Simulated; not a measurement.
# Au4Sr2, a composed functional: a self-consistent calculation at fixed positions

Program: an electronic-structure code (development build), plane waves with its own PAW datasets. The cell is a known structure type with other elements put in, at an estimated volume. It was generated, and needn't be a real material.

## Input

Lengths are in Å, energies in eV and positions fractional. Keys for the starting density, mixing and convergence are left out.

```yaml
crystal:
  lattice:
    - [0.0, 4.041791, 4.041791]
    - [4.041791, 0.0, 4.041791]
    - [4.041791, 4.041791, 0.0]
  atoms:
    - { symbol: Au, position: [0.625, 0.625, 0.625] }
    - { symbol: Au, position: [0.125, 0.625, 0.625] }
    - { symbol: Au, position: [0.625, 0.625, 0.125] }
    - { symbol: Au, position: [0.625, 0.125, 0.625] }
    - { symbol: Sr, position: [0.0, 0.0, 0.0] }
    - { symbol: Sr, position: [0.25, 0.25, 0.25] }
kpoints:
  mp_grid: { grid: [4, 4, 4], shift: [0.0, 0.0, 0.0] }
magnetization:
  spin_polarized: false
scf:
  occupations: { method: fermi_dirac }
  lower_state_search: "off"
hamiltonian:
  pseudopotentials: { kind: paw }
  xc:
    exchange: { pbe: { weight: 1.0, kappa: 1.253, mu: 0.117 } }
    correlation: pbe
basis:
  ecutwfc: 420
```

## Result

- Free energy: -58901.8608 eV per cell, -9816.9768 eV per atom (its zero depends on the PAW datasets)
- Energy extrapolated to zero smearing: -58901.7455 eV per cell
- Valence electrons: 96
- k-points at the start of the run: 8
- Spin: not polarised

Electrons near each atom are the smooth valence density's integral over a sphere (radii in Å: Au 1.40, Sr 1.40). The spheres may overlap, only waves up to 11 Å⁻¹ are summed, and the values aren't ionic charges.

| Atom | Electrons |
|---|---|
| Au 1 | 17.85 |
| Au 2 | 17.85 |
| Au 3 | 17.85 |
| Au 4 | 17.85 |
| Sr 5 | 8.07 |
| Sr 6 | 8.07 |

Long-wave Fourier components of the smooth valence density, as the integral over the cell of the density times exp(-iG·r), in electrons:

| h k l | d, Å | Re | Im |
|---|---|---|---|
| 0 0 1 | 4.667 | -14.9 | 14.9 |
| 0 1 0 | 4.667 | -14.9 | 14.9 |
| 1 0 0 | 4.667 | -14.9 | 14.9 |
| 1 1 1 | 4.667 | -14.9 | -14.9 |
| 0 1 -1 | 2.858 | 8.59 | 0.00 |
| 1 0 -1 | 2.858 | 8.59 | 0.00 |
| 1 1 2 | 2.858 | 8.59 | 0.00 |
| 1 2 1 | 2.858 | 8.59 | 0.00 |
| 1 -1 0 | 2.858 | 8.59 | 0.00 |
| 2 1 1 | 2.858 | 8.59 | 0.00 |
| 0 1 2 | 2.437 | 16.7 | 16.7 |
| 0 2 1 | 2.437 | 16.7 | 16.7 |
| 1 0 2 | 2.437 | 16.7 | 16.7 |
| 1 1 -1 | 2.437 | 16.7 | -16.7 |

This state isn't known to be the ground state.
